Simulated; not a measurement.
# Pt2In4, r2SCAN with spin-orbit coupling: a self-consistent calculation at fixed positions

Program: an electronic-structure code (development build), plane waves with its own PAW datasets. The cell is strained, with displaced atoms. It was generated, and needn't be a real material.

## Input

Lengths are in Å, energies in eV and positions fractional. Keys for the starting density, mixing and convergence are left out.

```yaml
crystal:
  lattice:
    - [-3.150262, 6.286855, 3.164352]
    - [3.110593, 0.017377, 3.089929]
    - [3.144936, 3.149247, -0.016966]
  atoms:
    - { symbol: Pt, position: [0.970338, 0.960091, 0.021528] }
    - { symbol: Pt, position: [0.510349, 0.459794, 0.993618] }
    - { symbol: In, position: [0.098565, 0.43357, 0.219992] }
    - { symbol: In, position: [0.650651, 0.89976, 0.252661] }
    - { symbol: In, position: [0.365273, 0.095523, 0.775602] }
    - { symbol: In, position: [0.870026, 0.644488, 0.709174] }
kpoints:
  mp_grid: { grid: [3, 5, 5], shift: [0.0, 0.5, 0.5] }
magnetization:
  noncollinear: true
  spin_orbit: true
scf:
  occupations: { method: fermi_dirac }
hamiltonian:
  pseudopotentials: { kind: paw_fr }
  xc: r2scan
basis:
  ecutwfc: 500
```

## Result

- Free energy: -47433.8552 eV per cell, -7905.6425 eV per atom (its zero depends on the PAW datasets)
- Energy extrapolated to zero smearing: -47433.8255 eV per cell
- Valence electrons: 88
- k-points at the start of the run: 38
- Spin: spinor wavefunctions, with every site's spin moment under 0.01 μB

Electrons near each atom are the smooth valence density's integral over a sphere (radii in Å: Pt 1.40, In 1.40). The spheres may overlap, only waves up to 11 Å⁻¹ are summed, and the values aren't ionic charges.

| Atom | Electrons |
|---|---|
| Pt 1 | 17.55 |
| Pt 2 | 17.21 |
| In 3 | 11.71 |
| In 4 | 11.87 |
| In 5 | 11.52 |
| In 6 | 11.80 |

Long-wave Fourier components of the smooth valence density, as the integral over the cell of the density times exp(-iG·r), in electrons:

| h k l | d, Å | Re | Im |
|---|---|---|---|
| 1 0 0 | 7.280 | 2.66 | 6.57 |
| 1 0 1 | 3.790 | 1.40 | -4.71 |
| 0 1 1 | 3.771 | 1.28 | -2.90 |
| 0 1 0 | 3.738 | 0.93 | 3.64 |
| 2 0 0 | 3.640 | 22.9 | 3.86 |
| 0 0 1 | 3.635 | 26.0 | -1.46 |
| 1 1 1 | 3.609 | 29.5 | 6.34 |
| 1 -1 0 | 3.582 | 20.4 | -5.86 |
| 2 0 1 | 3.142 | -7.12 | -1.81 |
| 1 -1 -1 | 3.137 | -8.89 | -5.42 |
| 1 1 0 | 3.117 | -9.07 | 9.74 |
| 1 0 -1 | 2.893 | -3.34 | 2.91 |
| 2 1 1 | 2.875 | -3.53 | 7.31 |
| 2 -1 0 | 2.863 | -3.36 | 9.52 |

This state isn't known to be the ground state.
